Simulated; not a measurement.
# Cu2Ga2S4, r2SCAN +U: a self-consistent calculation at fixed positions

Program: an electronic-structure code (development build), plane waves with its own PAW datasets. The cell matches entry 9009928 of the Crystallography Open Database, at 1.019 times its volume per atom.

## Input

Lengths are in Å, energies in eV and positions fractional. Keys for the starting density, mixing and convergence are left out.

```yaml
crystal:
  lattice:
    - [-2.69238798, 2.69238798, 5.27307532]
    - [2.69238798, -2.69238798, 5.27307532]
    - [2.69238798, 2.69238798, -5.27307532]
  atoms:
    - { symbol: Cu, position: [0.0, 0.0, 0.0] }
    - { symbol: Cu, position: [0.75, 0.25, 0.5] }
    - { symbol: Ga, position: [0.5, 0.5, 0.0] }
    - { symbol: Ga, position: [0.25, 0.75, 0.5] }
    - { symbol: S, position: [0.375, 0.397, 0.522] }
    - { symbol: S, position: [0.603, 0.125, 0.978] }
    - { symbol: S, position: [0.875, 0.853, 0.478] }
    - { symbol: S, position: [0.147, 0.625, 0.022] }
kpoints:
  mp_grid: { grid: [4, 4, 5], shift: [0.0, 0.0, 0.0] }
magnetization:
  spin_polarized: true
scf:
  occupations: { method: cold, width: 0.0208 }
hamiltonian:
  pseudopotentials: { kind: paw }
  xc: r2scan
  hubbard: { projectors: atomic, sites: [{ species: Cu, l: d, u_eff: 4.2 }] }
basis:
  ecutwfc: 500
```

## Result

- Free energy: -24471.2820 eV per cell, -3058.9102 eV per atom (its zero depends on the PAW datasets)
- Energy extrapolated to zero smearing: -24471.2820 eV per cell
- Valence electrons: 88
- k-points at the start of the run: 27
- Spin: collinear, with every site's spin moment under 0.01 μB

Electrons near each atom are the smooth valence density's integral over a sphere (radii in Å: Cu 1.40, Ga 1.40, S 1.32). The spheres may overlap, only waves up to 11 Å⁻¹ are summed, and the values aren't ionic charges.

| Atom | Electrons |
|---|---|
| Cu 1 | 18.60 |
| Cu 2 | 18.60 |
| Ga 3 | 12.48 |
| Ga 4 | 12.48 |
| S 5 | 5.50 |
| S 6 | 5.50 |
| S 7 | 5.50 |
| S 8 | 5.50 |

Long-wave Fourier components of the smooth valence density, as its integral over the cell times exp(-iG·r), in electrons:

| h k l | d, Å | Re | Im |
|---|---|---|---|
| 0 1 0 | 4.796 | 5.21 | -5.21 |
| 0 1 -1 | 4.796 | 5.21 | 5.21 |
| 1 0 0 | 4.796 | 5.21 | 5.21 |
| 1 0 -1 | 4.796 | 5.21 | -5.21 |
| 2 0 -1 | 3.087 | 47.9 | -11.0 |
| 0 2 -1 | 3.087 | 47.9 | -11.0 |
| 1 1 0 | 3.087 | 47.9 | 11.0 |
| 1 1 -2 | 3.087 | 47.9 | 11.0 |
| 2 1 -2 | 2.944 | 6.14 | 6.14 |
| 1 2 -2 | 2.944 | 6.14 | -6.14 |
| 1 2 -1 | 2.944 | 6.14 | 6.14 |
| 2 1 -1 | 2.944 | 6.14 | -6.14 |
| 1 -1 1 | 2.692 | 36.5 | 0.00 |
| 1 -1 -1 | 2.692 | 36.5 | 0.00 |

This state isn't known to be the ground state.
